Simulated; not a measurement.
# O8Si2Na4, a composed functional: a self-consistent calculation at fixed positions

Program: an electronic-structure code (development build), plane waves with its own PAW datasets. The cell is a known structure type with other elements put in, at an estimated volume, with no exact symmetry. It was generated, and needn't be a real material.

## Input

Lengths are in Å, energies in eV and positions fractional. Keys for the starting density, mixing and convergence are left out.

```yaml
crystal:
  lattice:
    - [-0.01964728, 4.53686457, 4.457077]
    - [4.47794351, -0.02262708, 4.4600568]
    - [4.45024949, 4.51215034, 0.00506695]
  atoms:
    - { symbol: O, position: [0.260477, 0.261214, 0.265706] }
    - { symbol: O, position: [0.294252, 0.737553, 0.733596] }
    - { symbol: O, position: [0.261031, 0.255935, 0.717851] }
    - { symbol: O, position: [0.730414, 0.289608, 0.740372] }
    - { symbol: O, position: [0.708444, 0.260496, 0.264577] }
    - { symbol: O, position: [0.738146, 0.739727, 0.733731] }
    - { symbol: O, position: [0.264665, 0.716068, 0.261544] }
    - { symbol: O, position: [0.739013, 0.738277, 0.285431] }
    - { symbol: Si, position: [0.376328, 0.371802, 0.372012] }
    - { symbol: Si, position: [0.628955, 0.622754, 0.622685] }
    - { symbol: Na, position: [0.99634, 0.999017, 0.004789] }
    - { symbol: Na, position: [0.498479, 0.00795, 0.995914] }
    - { symbol: Na, position: [0.997982, 0.001284, 0.50108] }
    - { symbol: Na, position: [0.998904, 0.50279, 0.000587] }
kpoints:
  mp_grid: { grid: [4, 4, 4], shift: [0.5, 0.0, 0.0] }
magnetization:
  spin_polarized: false
scf:
  occupations: { method: cold, width: 0.0202 }
  lower_state_search: "off"
hamiltonian:
  pseudopotentials: { kind: paw }
  xc: { exchange: slater, correlation: pbe }
basis:
  ecutwfc: 420
```

## Result

- Free energy: -11387.2423 eV per cell, -813.3744 eV per atom (its zero depends on the PAW datasets)
- Energy extrapolated to zero smearing: -11387.2420 eV per cell
- Valence electrons: 92
- k-points at the start of the run: 32
- Spin: not polarised

Electrons near each atom are the smooth valence density's integral over a sphere (radii in Å: O 0.95, Si 1.40, Na 1.40). The spheres may overlap, only waves up to 11 Å⁻¹ are summed, and the values aren't ionic charges.

| Atom | Electrons |
|---|---|
| O 1 | 5.54 |
| O 2 | 5.51 |
| O 3 | 5.49 |
| O 4 | 5.53 |
| O 5 | 5.53 |
| O 6 | 5.51 |
| O 7 | 5.48 |
| O 8 | 5.52 |
| Si 9 | 5.35 |
| Si 10 | 5.54 |
| Na 11 | 8.48 |
| Na 12 | 8.49 |
| Na 13 | 8.47 |
| Na 14 | 8.46 |

Long-wave Fourier components of the smooth valence density, as its integral over the cell times exp(-iG·r), in electrons:

| h k l | d, Å | Re | Im |
|---|---|---|---|
| 0 1 0 | 5.203 | 7.71 | -0.31 |
| 1 0 0 | 5.198 | 6.74 | 0.33 |
| 1 1 1 | 5.168 | -7.04 | 0.33 |
| 0 0 1 | 5.160 | 7.16 | -0.06 |
| 1 0 1 | 4.536 | 0.02 | -0.65 |
| 0 1 1 | 4.474 | -0.01 | -0.38 |
| 1 1 0 | 4.456 | -0.16 | 0.38 |
| 1 -1 0 | 3.202 | 3.06 | -0.67 |
| 2 1 1 | 3.179 | -2.96 | -0.02 |
| 0 1 -1 | 3.178 | 2.66 | -0.35 |
| 1 1 2 | 3.168 | -2.85 | -0.24 |
| 1 2 1 | 3.160 | -2.69 | -0.31 |
| 1 0 -1 | 3.154 | 2.86 | 0.59 |
| 1 -1 1 | 2.735 | -15.0 | -0.71 |

This state isn't known to be the ground state.
